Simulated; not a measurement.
# O, PBE: a self-consistent calculation at fixed positions

Program: an electronic-structure code (development build), plane waves with its own PAW datasets. The system is an isolated atom, molecule or cluster in a periodic box.

## Input

Lengths are in Å, energies in eV and positions fractional. Keys for the starting density, mixing and convergence are left out.

```yaml
crystal:
  lattice:
    - [7.744136, 0.0, 0.0]
    - [0.0, 9.187535, 0.0]
    - [0.0, 0.0, 5.403501]
  atoms:
    - { symbol: O, position: [0.895853, 0.026873, 0.399561] }
kpoints:
  mp_grid: { grid: [1, 1, 1], shift: [0.0, 0.0, 0.0] }
magnetization:
  spin_polarized: false
scf:
  occupations: { method: fermi_dirac }
  lower_state_search: "off"
hamiltonian:
  pseudopotentials: { kind: paw }
  xc: pbe
basis:
  ecutwfc: 420
```

## Result

- Free energy: -560.3278 eV per cell, -560.3278 eV per atom (its zero depends on the PAW datasets)
- Energy extrapolated to zero smearing: -560.1369 eV per cell
- Valence electrons: 6
- k-points at the start of the run: 1
- Spin: not polarised

Electrons near each atom are the smooth valence density's integral over a sphere (radii in Å: O 0.95). The spheres may overlap, only waves up to 11 Å⁻¹ are summed, and the values aren't ionic charges.

| Atom | Electrons |
|---|---|
| O 1 | 5.00 |

Long-wave Fourier components of the smooth valence density, as its integral over the cell times exp(-iG·r), in electrons:

| h k l | d, Å | Re | Im |
|---|---|---|---|
| 0 1 0 | 9.188 | 5.67 | -0.97 |
| 1 0 0 | 7.744 | 4.49 | 3.44 |
| 1 1 0 | 5.921 | 4.80 | 2.53 |
| 1 -1 0 | 5.921 | 3.69 | 3.98 |
| 0 0 1 | 5.404 | -4.30 | -3.14 |
| 0 1 1 | 4.658 | -4.58 | -2.28 |
| 0 1 -1 | 4.658 | -3.57 | 3.67 |
| 0 2 0 | 4.594 | 4.81 | -1.69 |
| 1 0 1 | 4.431 | -1.42 | -4.84 |
| 1 0 -1 | 4.431 | -5.04 | -0.12 |
| 1 1 1 | 3.991 | -2.13 | -4.36 |
| 1 1 -1 | 3.991 | -4.80 | 0.70 |
| 1 -1 1 | 3.991 | -0.56 | -4.82 |
| 1 -1 -1 | 3.991 | -4.76 | -0.93 |

This state isn't known to be the ground state.
